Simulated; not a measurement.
# Ho2O2Ti2, a composed functional: a self-consistent calculation at fixed positions

Program: an electronic-structure code (development build), plane waves with its own PAW datasets. The cell is a known structure type with other elements put in, then strained and with its atoms displaced. It was generated, and needn't be a real material.

## Input

Lengths are in Å, energies in eV and positions fractional. Keys for the starting density, mixing and convergence are left out.

```yaml
crystal:
  lattice:
    - [3.581826, 0.033166, -0.033607]
    - [0.033166, 3.658651, -0.003842]
    - [-0.056992, -0.006515, 6.129904]
  atoms:
    - { symbol: Ho, position: [0.024053, 0.520022, 0.175004] }
    - { symbol: Ho, position: [0.512689, 0.98847, 0.821904] }
    - { symbol: O, position: [0.008458, 0.990069, 0.002048] }
    - { symbol: O, position: [0.478485, 0.514874, 0.99692] }
    - { symbol: Ti, position: [0.98698, 0.491368, 0.625657] }
    - { symbol: Ti, position: [0.496661, 0.010402, 0.379506] }
kpoints:
  mp_grid: { grid: [5, 5, 3], shift: [0.0, 0.5, 0.5] }
magnetization:
  spin_polarized: false
scf:
  occupations: { method: fermi_dirac }
  lower_state_search: "off"
hamiltonian:
  pseudopotentials: { kind: paw }
  xc: { exchange: { slater: 0.27, rpbe: 0.73 }, correlation: pbe }
basis:
  ecutwfc: 420
```

## Result

- Free energy: -28583.8156 eV per cell, -4763.9693 eV per atom (its zero depends on the PAW datasets)
- Energy extrapolated to zero smearing: -28583.3799 eV per cell
- Valence electrons: 78
- k-points at the start of the run: 38
- Spin: not polarised

Electrons near each atom are the smooth valence density's integral over a sphere (radii in Å: Ho 1.40, O 0.95, Ti 1.40). The spheres may overlap, only waves up to 11 Å⁻¹ are summed, and the values aren't ionic charges.

| Atom | Electrons |
|---|---|
| Ho 1 | 19.89 |
| Ho 2 | 19.83 |
| O 3 | 5.83 |
| O 4 | 5.84 |
| Ti 5 | 10.98 |
| Ti 6 | 10.98 |

Long-wave Fourier components of the smooth valence density, as its integral over the cell times exp(-iG·r), in electrons:

| h k l | d, Å | Re | Im |
|---|---|---|---|
| 0 0 1 | 6.129 | 12.6 | 0.44 |
| 0 1 0 | 3.658 | 0.09 | 2.81 |
| 1 0 0 | 3.581 | -0.11 | -1.48 |
| 0 1 -1 | 3.144 | -0.97 | -11.9 |
| 0 1 1 | 3.139 | 0.24 | 17.1 |
| 1 0 -1 | 3.117 | 3.86 | 13.0 |
| 1 0 1 | 3.067 | -2.99 | -16.2 |
| 0 0 2 | 3.064 | -7.01 | -0.29 |
| 1 1 0 | 2.583 | -28.5 | 3.02 |
| 1 -1 0 | 2.536 | -28.5 | 1.83 |
| 1 1 -1 | 2.393 | 2.60 | 2.57 |
| 1 1 1 | 2.368 | 9.31 | 1.43 |
| 1 -1 -1 | 2.353 | 7.17 | 1.86 |
| 0 1 -2 | 2.351 | -0.54 | -29.9 |

This state isn't known to be the ground state.
